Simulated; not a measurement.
# TbSi2Os2Sb2Te2I2, PBE +U: a self-consistent calculation at fixed positions

Program: an electronic-structure code (development build), plane waves with its own PAW datasets. The cell is a stack of two films. It was generated, and needn't be a real material.

## Input

Lengths are in Å, energies in eV and positions fractional. Keys for the starting density, mixing and convergence are left out.

```yaml
crystal:
  lattice:
    - [4.234182, 0.012869, 0.010175]
    - [2.095732, -6.040449, -0.16871]
    - [0.029942, 0.353008, 12.408443]
  atoms:
    - { symbol: Tb, position: [0.380247, 0.917482, 0.036556], spin: 6.0 }
    - { symbol: Si, position: [0.681735, 0.279869, 0.134909], spin: 0.0 }
    - { symbol: Si, position: [0.883605, 0.870587, 0.194341], spin: 0.0 }
    - { symbol: Os, position: [0.076054, 0.497064, 0.102261], spin: 2.0 }
    - { symbol: Os, position: [0.497651, 0.649821, 0.235892], spin: 2.0 }
    - { symbol: Sb, position: [0.410707, 0.808613, 0.82013], spin: 0.0 }
    - { symbol: Sb, position: [0.474561, 0.698371, 0.473154], spin: 0.0 }
    - { symbol: Te, position: [0.103251, 0.423188, 0.374734], spin: 0.0 }
    - { symbol: Te, position: [0.789803, 0.065032, 0.916878], spin: 0.0 }
    - { symbol: I, position: [0.063514, 0.468984, 0.741173], spin: 0.0 }
    - { symbol: I, position: [0.805122, 0.028563, 0.561172], spin: 0.0 }
kpoints:
  mp_grid: { grid: [5, 3, 2], shift: [0.5, 0.5, 0.0] }
magnetization:
  spin_polarized: true
scf:
  occupations: { method: gaussian, width: 0.1389 }
hamiltonian:
  pseudopotentials: { kind: paw }
  xc: pbe
  hubbard:
    projectors: all-electron-ortho-atomic
    sites: [{ species: Tb, l: f, u_eff: 3.0 }]
basis:
  ecutwfc: 420
```

## Result

- Free energy: -75936.3126 eV per cell, -6903.3011 eV per atom (its zero depends on the PAW datasets)
- Energy extrapolated to zero smearing: -75936.2880 eV per cell
- Valence electrons: 155
- k-points at the start of the run: 16
- Spin: collinear
- Total spin moment of the cell: about 7.8 μB

Electrons near each atom are the smooth valence density's integral over a sphere (radii in Å: Tb 1.40, Si 1.40, Os 1.40, Sb 1.40, Te 1.40, I 1.40). The spheres may overlap, only waves up to 11 Å⁻¹ are summed, and the values aren't ionic charges. The spin moments are the program's own, from other spheres that don't overlap.

| Atom | Electrons | Spin moment, μB |
|---|---|---|
| Tb 1 | 16.99 | 5.98 |
| Si 2 | 3.40 | -0.01 |
| Si 3 | 3.43 | -0.01 |
| Os 4 | 14.66 | 0.90 |
| Os 5 | 14.72 | 0.20 |
| Sb 6 | 13.11 | 0.01 |
| Sb 7 | 12.93 | 0.00 |
| Te 8 | 14.00 | 0.07 |
| Te 9 | 14.31 | 0.00 |
| I 10 | 15.05 | 0.01 |
| I 11 | 15.04 | 0.02 |

Eigenvalues of the Hubbard occupation matrices (spin up; spin down):

- Tb 1 4f: 1.00 1.00 1.00 1.00 1.00 1.00 1.00; 0.01 0.01 0.01 0.01 0.02 0.04 0.99

Long-wave Fourier components of the smooth valence density, as its integral over the cell times exp(-iG·r), in electrons:

| h k l | d, Å | Re | Im |
|---|---|---|---|
| 0 0 1 | 12.393 | 13.5 | -5.09 |
| 0 0 2 | 6.197 | 9.09 | 0.13 |
| 0 1 0 | 6.039 | -5.13 | 25.0 |
| 0 1 -1 | 5.556 | 9.05 | -18.8 |
| 0 1 1 | 5.311 | 20.3 | 24.4 |
| 0 1 -2 | 4.454 | 35.8 | -2.56 |
| 0 1 2 | 4.207 | 34.5 | -2.14 |
| 0 0 3 | 4.131 | -14.5 | -14.2 |
| 1 0 0 | 4.004 | -2.87 | -8.33 |
| 1 1 0 | 3.988 | -8.76 | -10.8 |
| 1 0 1 | 3.836 | -12.8 | -0.29 |
| 1 1 -1 | 3.812 | 3.32 | -8.89 |
| 1 0 -1 | 3.784 | 3.36 | -16.5 |
| 1 1 1 | 3.780 | -13.8 | -5.56 |

This state isn't known to be the ground state. An open f shell has many self-consistent states, and a run often ends in a higher one.
